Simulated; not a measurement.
# Si6Y2Ni, r2SCAN: a self-consistent calculation at fixed positions

Program: an electronic-structure code (development build), plane waves with its own PAW datasets. The cell is a crystal's, with a point defect. It was generated, and needn't be a real material.

## Input

Lengths are in Å, energies in eV and positions fractional. Keys for the starting density, mixing and convergence are left out.

```yaml
crystal:
  lattice:
    - [-3.889189, 0.024491, -0.029426]
    - [0.024106, -3.815109, 0.026661]
    - [0.064843, 1.836771, 10.244823]
  atoms:
    - { symbol: Si, position: [0.987238, 0.5607, 0.122948] }
    - { symbol: "Y", position: [0.994066, 0.158229, 0.333484] }
    - { symbol: Si, position: [0.488944, 0.074148, 0.115071] }
    - { symbol: Si, position: [0.505907, 0.293736, 0.571449] }
    - { symbol: Ni, position: [0.498429, 0.407325, 0.791829], spin: 2.0 }
    - { symbol: Si, position: [0.497393, 0.723322, 0.449224] }
    - { symbol: "Y", position: [0.004523, 0.831572, 0.659272] }
    - { symbol: Si, position: [0.998266, 0.447812, 0.891061] }
    - { symbol: Si, position: [0.500105, 0.949379, 0.883649] }
kpoints:
  mp_grid: { grid: [5, 5, 2], shift: [0.0, 0.0, 0.5] }
magnetization:
  spin_polarized: true
scf:
  occupations: { method: gaussian, width: 0.0965 }
hamiltonian:
  pseudopotentials: { kind: paw }
  xc: r2scan
basis:
  ecutwfc: 500
```

## Result

- Free energy: -17403.4806 eV per cell, -1933.7201 eV per atom (its zero depends on the PAW datasets)
- Energy extrapolated to zero smearing: -17403.4729 eV per cell
- Valence electrons: 64
- k-points at the start of the run: 25
- Spin: collinear, with every site's spin moment under 0.01 μB

Electrons near each atom are the smooth valence density's integral over a sphere (radii in Å: Si 1.40, Y 1.40, Ni 1.38). The spheres may overlap, only waves up to 11 Å⁻¹ are summed, and the values aren't ionic charges.

| Atom | Electrons |
|---|---|
| Si 1 | 3.33 |
| Y 2 | 8.97 |
| Si 3 | 3.30 |
| Si 4 | 3.87 |
| Ni 5 | 18.73 |
| Si 6 | 3.70 |
| Y 7 | 9.07 |
| Si 8 | 3.74 |
| Si 9 | 3.90 |

Long-wave Fourier components of the smooth valence density, as its integral over the cell times exp(-iG·r), in electrons:

| h k l | d, Å | Re | Im |
|---|---|---|---|
| 0 0 1 | 10.257 | -1.97 | 16.9 |
| 0 0 2 | 5.128 | -16.7 | 7.22 |
| 1 0 0 | 3.889 | -5.39 | -0.01 |
| 0 1 0 | 3.760 | -6.59 | -8.07 |
| 0 1 -1 | 3.741 | -5.73 | 9.61 |
| 1 0 -1 | 3.654 | -7.89 | 14.8 |
| 1 0 1 | 3.618 | -6.93 | -14.8 |
| 0 0 3 | 3.419 | -2.87 | -8.89 |
| 0 1 1 | 3.351 | -5.69 | -14.6 |
| 0 1 -2 | 3.312 | -3.65 | 12.9 |
| 1 0 -2 | 3.121 | 5.49 | 7.21 |
| 1 0 2 | 3.076 | 5.16 | -6.97 |
| 0 1 2 | 2.813 | 16.6 | 1.34 |
| 0 1 -3 | 2.775 | 17.0 | -2.86 |

This state isn't known to be the ground state.
